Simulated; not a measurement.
# Mg2As2Sr, r2SCAN: a self-consistent calculation at fixed positions

Program: an electronic-structure code (development build), plane waves with its own PAW datasets. The cell is a known structure type with other elements put in, then strained and with its atoms displaced. It was generated, and needn't be a real material.

## Input

Lengths are in Å, energies in eV and positions fractional. Keys for the starting density, mixing and convergence are left out.

```yaml
crystal:
  lattice:
    - [4.405386, 0.043369, 0.035902]
    - [-2.165135, 3.78809, 0.005308]
    - [0.059065, 0.044184, 7.31843]
  atoms:
    - { symbol: Mg, position: [0.314932, 0.660629, 0.642644] }
    - { symbol: Mg, position: [0.663822, 0.333167, 0.362426] }
    - { symbol: As, position: [0.653842, 0.325319, 0.74992] }
    - { symbol: As, position: [0.359775, 0.678931, 0.245991] }
    - { symbol: Sr, position: [0.994321, 0.998788, 0.993593] }
kpoints:
  mp_grid: { grid: [5, 5, 3], shift: [0.0, 0.0, 0.0] }
magnetization:
  spin_polarized: false
scf:
  occupations: { method: fermi_dirac }
  lower_state_search: "off"
hamiltonian:
  pseudopotentials: { kind: paw }
  xc: r2scan
basis:
  ecutwfc: 500
```

## Result

- Free energy: -17142.6924 eV per cell, -3428.5385 eV per atom (its zero depends on the PAW datasets)
- Energy extrapolated to zero smearing: -17142.6924 eV per cell
- Valence electrons: 60
- k-points at the start of the run: 38
- Spin: not polarised

Electrons near each atom are the smooth valence density's integral over a sphere (radii in Å: Mg 1.40, As 1.40, Sr 1.40). The spheres may overlap, only waves up to 11 Å⁻¹ are summed, and the values aren't ionic charges.

| Atom | Electrons |
|---|---|
| Mg 1 | 8.93 |
| Mg 2 | 8.92 |
| As 3 | 14.27 |
| As 4 | 14.24 |
| Sr 5 | 8.06 |

Long-wave Fourier components of the smooth valence density, as the integral over the cell of the density times exp(-iG·r), in electrons:

| h k l | d, Å | Re | Im |
|---|---|---|---|
| 0 0 1 | 7.317 | -2.91 | 0.51 |
| 1 0 0 | 3.846 | -15.4 | 0.36 |
| 0 1 0 | 3.809 | -12.5 | 0.03 |
| 1 -1 0 | 3.781 | -12.7 | 0.09 |
| 0 0 2 | 3.659 | -20.1 | -0.03 |
| 1 0 1 | 3.433 | 2.10 | 1.68 |
| 0 1 1 | 3.395 | 20.0 | 0.22 |
| 1 0 -1 | 3.376 | 16.7 | -1.48 |
| 1 -1 1 | 3.370 | 19.9 | -0.13 |
| 0 1 -1 | 3.362 | 0.19 | 0.87 |
| 1 -1 -1 | 3.348 | 0.26 | 1.69 |
| 1 0 2 | 2.678 | 4.26 | -0.10 |
| 0 1 2 | 2.654 | 25.1 | 0.32 |
| 1 -1 2 | 2.640 | 25.0 | 0.60 |

This state isn't known to be the ground state.
